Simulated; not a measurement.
# LiF7Bi2, PBE: a self-consistent calculation at fixed positions

Program: an electronic-structure code (development build), plane waves with its own PAW datasets. The system is an isolated atom, molecule or cluster in a periodic box.

## Input

Lengths are in Å, energies in eV and positions fractional. Keys for the starting density, mixing and convergence are left out.

```yaml
crystal:
  lattice:
    - [17.282495, 0.0, 0.0]
    - [0.0, 17.282495, 0.0]
    - [0.0, 0.0, 17.282495]
  atoms:
    - { symbol: Li, position: [0.5, 0.5, 0.5] }
    - { symbol: F, position: [0.553045, 0.598937853, 0.566561258] }
    - { symbol: Bi, position: [0.5, 0.664212217, 0.62800242] }
    - { symbol: F, position: [0.416948311, 0.650910991, 0.566561258] }
    - { symbol: F, position: [0.469993311, 0.585636759, 0.689443582] }
    - { symbol: F, position: [0.530006689, 0.742787675, 0.566561258] }
    - { symbol: F, position: [0.583051689, 0.677513443, 0.689443582] }
    - { symbol: F, position: [0.446955, 0.729486581, 0.689443582] }
    - { symbol: F, position: [0.446955, 0.401062147, 0.433438742] }
    - { symbol: Bi, position: [0.5, 0.335787783, 0.37199758] }
kpoints:
  mp_grid: { grid: [1, 1, 1], shift: [0.0, 0.0, 0.0] }
magnetization:
  spin_polarized: false
scf:
  occupations: { method: fermi_dirac }
  lower_state_search: "off"
hamiltonian:
  pseudopotentials: { kind: paw }
  xc: pbe
basis:
  ecutwfc: 420
```

## Result

- Free energy: -30646.5280 eV per cell, -3064.6528 eV per atom (its zero depends on the PAW datasets)
- Energy extrapolated to zero smearing: -30646.3902 eV per cell
- Valence electrons: 82
- k-points at the start of the run: 1
- Spin: not polarised

Electrons near each atom are the smooth valence density's integral over a sphere (radii in Å: Li 1.40, F 0.96, Bi 1.40). The spheres may overlap, only waves up to 11 Å⁻¹ are summed, and the values aren't ionic charges.

| Atom | Electrons |
|---|---|
| Li 1 | 2.20 |
| F 2 | 6.86 |
| Bi 3 | 15.51 |
| F 4 | 6.85 |
| F 5 | 6.85 |
| F 6 | 6.85 |
| F 7 | 6.84 |
| F 8 | 6.85 |
| F 9 | 6.84 |
| Bi 10 | 13.14 |

Long-wave Fourier components of the smooth valence density, as its integral over the cell times exp(-iG·r), in electrons:

| h k l | d, Å | Re | Im |
|---|---|---|---|
| 0 0 1 | 17.282 | -56.2 | 25.6 |
| 0 1 0 | 17.282 | -43.3 | 30.0 |
| 1 0 0 | 17.282 | -77.5 | -2.32 |
| 0 1 1 | 12.221 | -11.1 | -29.1 |
| 0 1 -1 | 12.221 | 72.1 | -6.82 |
| 1 0 1 | 12.221 | 52.3 | -21.6 |
| 1 0 -1 | 12.221 | 54.0 | 25.6 |
| 1 1 0 | 12.221 | 39.5 | -25.7 |
| 1 -1 0 | 12.221 | 42.2 | 29.4 |
| 1 1 1 | 9.978 | 12.3 | 25.5 |
| 1 1 -1 | 9.978 | -67.8 | 4.02 |
| 1 -1 1 | 9.978 | -68.3 | -8.41 |
| 1 -1 -1 | 9.978 | 8.53 | -28.1 |
| 0 0 2 | 8.641 | 4.75 | -24.5 |

This state isn't known to be the ground state.
